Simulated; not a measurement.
# BInNi3Si, PBE: a self-consistent calculation at fixed positions

Program: an electronic-structure code (development build), plane waves with its own PAW datasets. The cell is a crystal's, with a point defect. It was generated, and needn't be a real material.

## Input

Lengths are in Å, energies in eV and positions fractional. Keys for the starting density, mixing and convergence are left out.

```yaml
crystal:
  lattice:
    - [4.427806, -0.036031, -0.026164]
    - [-0.036031, 4.438224, -0.074047]
    - [-0.026164, -0.074047, 4.527688]
  atoms:
    - { symbol: B, position: [0.491662, 0.499387, 0.501935] }
    - { symbol: In, position: [0.993054, 0.990359, 0.985511] }
    - { symbol: Ni, position: [0.998176, 0.500521, 0.49095] }
    - { symbol: Ni, position: [0.496536, 0.004869, 0.478955] }
    - { symbol: Ni, position: [0.496019, 0.492871, 0.025225] }
    - { symbol: Si, position: [0.019076, 0.480357, 0.031309] }
kpoints:
  mp_grid: { grid: [4, 4, 4], shift: [0.0, 0.0, 0.5] }
magnetization:
  spin_polarized: false
scf:
  occupations: { method: fermi_dirac }
  lower_state_search: "off"
hamiltonian:
  pseudopotentials: { kind: paw }
  xc: pbe
basis:
  ecutwfc: 420
```

## Result

- Free energy: -23904.4508 eV per cell, -3984.0751 eV per atom (its zero depends on the PAW datasets)
- Energy extrapolated to zero smearing: -23904.3899 eV per cell
- Valence electrons: 74
- k-points at the start of the run: 32
- Spin: not polarised

Electrons near each atom are the smooth valence density's integral over a sphere (radii in Å: B 1.15, In 1.40, Ni 1.38, Si 1.40). The spheres may overlap, only waves up to 11 Å⁻¹ are summed, and the values aren't ionic charges.

| Atom | Electrons |
|---|---|
| B 1 | 2.58 |
| In 2 | 11.86 |
| Ni 3 | 17.81 |
| Ni 4 | 17.31 |
| Ni 5 | 17.81 |
| Si 6 | 4.47 |

Long-wave Fourier components of the smooth valence density, as its integral over the cell times exp(-iG·r), in electrons:

| h k l | d, Å | Re | Im |
|---|---|---|---|
| 0 0 1 | 4.526 | -5.76 | -5.01 |
| 0 1 0 | 4.436 | -10.2 | -0.84 |
| 1 0 0 | 4.427 | -5.69 | -0.52 |
| 0 1 -1 | 3.222 | -5.43 | -2.10 |
| 1 0 -1 | 3.184 | -3.19 | -3.63 |
| 1 -1 0 | 3.160 | -5.87 | -0.93 |
| 1 0 1 | 3.146 | -3.54 | 3.69 |
| 0 1 1 | 3.117 | -5.87 | 2.20 |
| 1 1 0 | 3.108 | -5.99 | 1.87 |
| 1 -1 1 | 2.609 | 42.4 | 1.79 |
| 1 1 -1 | 2.601 | 42.2 | 0.33 |
| 1 -1 -1 | 2.573 | 42.2 | -0.50 |
| 1 1 1 | 2.525 | 41.7 | 2.56 |
| 0 0 2 | 2.263 | 39.9 | 1.63 |

This state isn't known to be the ground state.
